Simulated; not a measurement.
# SbRhMn, PBE: a self-consistent calculation at fixed positions

Program: an electronic-structure code (development build), plane waves with its own PAW datasets. The cell is strained, with displaced atoms. It was generated, and needn't be a real material.

## Input

Lengths are in Å, energies in eV and positions fractional. Keys for the starting density, mixing and convergence are left out.

```yaml
crystal:
  lattice:
    - [-0.000667, 3.154216, 3.100247]
    - [3.111657, -0.003611, 3.103191]
    - [3.118242, 3.163746, -0.010197]
  atoms:
    - { symbol: Sb, position: [0.047845, 0.985599, 0.974071] }
    - { symbol: Rh, position: [0.226204, 0.255817, 0.274078] }
    - { symbol: Mn, position: [0.500014, 0.507345, 0.509832] }
kpoints:
  mp_grid: { grid: [5, 5, 5], shift: [0.5, 0.0, 0.0] }
magnetization:
  spin_polarized: false
scf:
  occupations: { method: fermi_dirac }
  lower_state_search: "off"
hamiltonian:
  pseudopotentials: { kind: paw }
  xc: pbe
basis:
  ecutwfc: 420
```

## Result

- Free energy: -16785.0763 eV per cell, -5595.0254 eV per atom (its zero depends on the PAW datasets)
- Energy extrapolated to zero smearing: -16784.9352 eV per cell
- Valence electrons: 47
- k-points at the start of the run: 63
- Spin: not polarised

Electrons near each atom are the smooth valence density's integral over a sphere (radii in Å: Sb 1.40, Rh 1.40, Mn 1.40). The spheres may overlap, only waves up to 11 Å⁻¹ are summed, and the values aren't ionic charges.

| Atom | Electrons |
|---|---|
| Sb 1 | 13.15 |
| Rh 2 | 16.34 |
| Mn 3 | 14.17 |

Long-wave Fourier components of the smooth valence density, as its integral over the cell times exp(-iG·r), in electrons:

| h k l | d, Å | Re | Im |
|---|---|---|---|
| 0 0 1 | 3.621 | -3.31 | -9.77 |
| 0 1 0 | 3.611 | -1.81 | -10.8 |
| 1 0 0 | 3.607 | 0.07 | -15.1 |
| 1 1 1 | 3.606 | -0.80 | 13.0 |
| 1 0 1 | 3.161 | 8.63 | -1.91 |
| 0 1 1 | 3.115 | 8.51 | 3.20 |
| 1 1 0 | 3.107 | 8.52 | -3.64 |
| 1 1 2 | 2.221 | 22.3 | -2.10 |
| 0 1 -1 | 2.220 | 22.5 | 0.54 |
| 1 -1 0 | 2.217 | 21.9 | -0.70 |
| 2 1 1 | 2.211 | 22.0 | -2.28 |
| 1 0 -1 | 2.202 | 21.3 | -0.15 |
| 1 2 1 | 2.197 | 22.2 | -1.55 |
| 1 0 2 | 1.904 | -0.69 | 7.02 |

This state isn't known to be the ground state.
